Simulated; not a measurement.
# CrO3Pb, PBE +U: a self-consistent calculation at fixed positions

Program: an electronic-structure code (development build), plane waves with its own PAW datasets. The cell is a known structure type with other elements put in, at an estimated volume. It was generated, and needn't be a real material.

## Input

Lengths are in Å, energies in eV and positions fractional. Keys for the starting density, mixing and convergence are left out.

```yaml
crystal:
  lattice:
    - [3.80785674, 0.0, 0.0]
    - [0.0, 3.80785674, 0.0]
    - [0.0, 0.0, 3.80785674]
  atoms:
    - { symbol: Cr, position: [0.0, 0.0, 0.0], spin: 2.0 }
    - { symbol: O, position: [0.5, 0.0, 0.0] }
    - { symbol: O, position: [0.0, 0.5, 0.0] }
    - { symbol: O, position: [0.0, 0.0, 0.5] }
    - { symbol: Pb, position: [0.5, 0.5, 0.5] }
kpoints:
  mp_grid: { grid: [5, 5, 5], shift: [0.5, 0.5, 0.5] }
magnetization:
  spin_polarized: true
scf:
  occupations: { method: gaussian, width: 0.0308 }
hamiltonian:
  pseudopotentials: { kind: paw }
  xc: pbe
  hubbard:
    projectors: all-electron-ortho-atomic
    sites: [{ species: Cr, l: d, u_eff: 1.61 }]
basis:
  ecutwfc: 420
```

## Result

- Free energy: -16985.0474 eV per cell, -3397.0095 eV per atom (its zero depends on the PAW datasets)
- Energy extrapolated to zero smearing: -16985.0469 eV per cell
- Valence electrons: 46
- k-points at the start of the run: 10
- Spin: collinear
- Total spin moment of the cell: about 2.0 μB

Electrons near each atom are the smooth valence density's integral over a sphere (radii in Å: Cr 1.40, O 0.95, Pb 1.40). The spheres may overlap, only waves up to 11 Å⁻¹ are summed, and the values aren't ionic charges. The spin moments are the program's own, from other spheres that don't overlap.

| Atom | Electrons | Spin moment, μB |
|---|---|---|
| Cr 1 | 14.76 | 1.81 |
| O 2 | 5.71 | -0.06 |
| O 3 | 5.71 | -0.06 |
| O 4 | 5.71 | -0.06 |
| Pb 5 | 11.84 | -0.02 |

Eigenvalues of the Hubbard occupation matrices (spin up; spin down):

- Cr 1 3d: 0.37 0.37 0.84 0.84 0.84; 0.17 0.17 0.17 0.30 0.30

Long-wave Fourier components of the smooth valence density, as its integral over the cell times exp(-iG·r), in electrons:

| h k l | d, Å | Re | Im |
|---|---|---|---|
| 0 0 1 | 3.808 | 6.42 | 0.00 |
| 0 1 0 | 3.808 | 6.42 | 0.00 |
| 1 0 0 | 3.808 | 6.42 | 0.00 |
| 0 1 1 | 2.693 | 11.0 | 0.00 |
| 0 1 -1 | 2.693 | 11.0 | 0.00 |
| 1 0 1 | 2.693 | 11.0 | 0.00 |
| 1 0 -1 | 2.693 | 11.0 | 0.00 |
| 1 1 0 | 2.693 | 11.0 | 0.00 |
| 1 -1 0 | 2.693 | 11.0 | 0.00 |
| 1 1 1 | 2.199 | -8.05 | 0.00 |
| 1 1 -1 | 2.199 | -8.05 | 0.00 |
| 1 -1 1 | 2.199 | -8.05 | 0.00 |
| 1 -1 -1 | 2.199 | -8.05 | 0.00 |
| 0 0 2 | 1.904 | 18.6 | 0.00 |

This state isn't known to be the ground state.
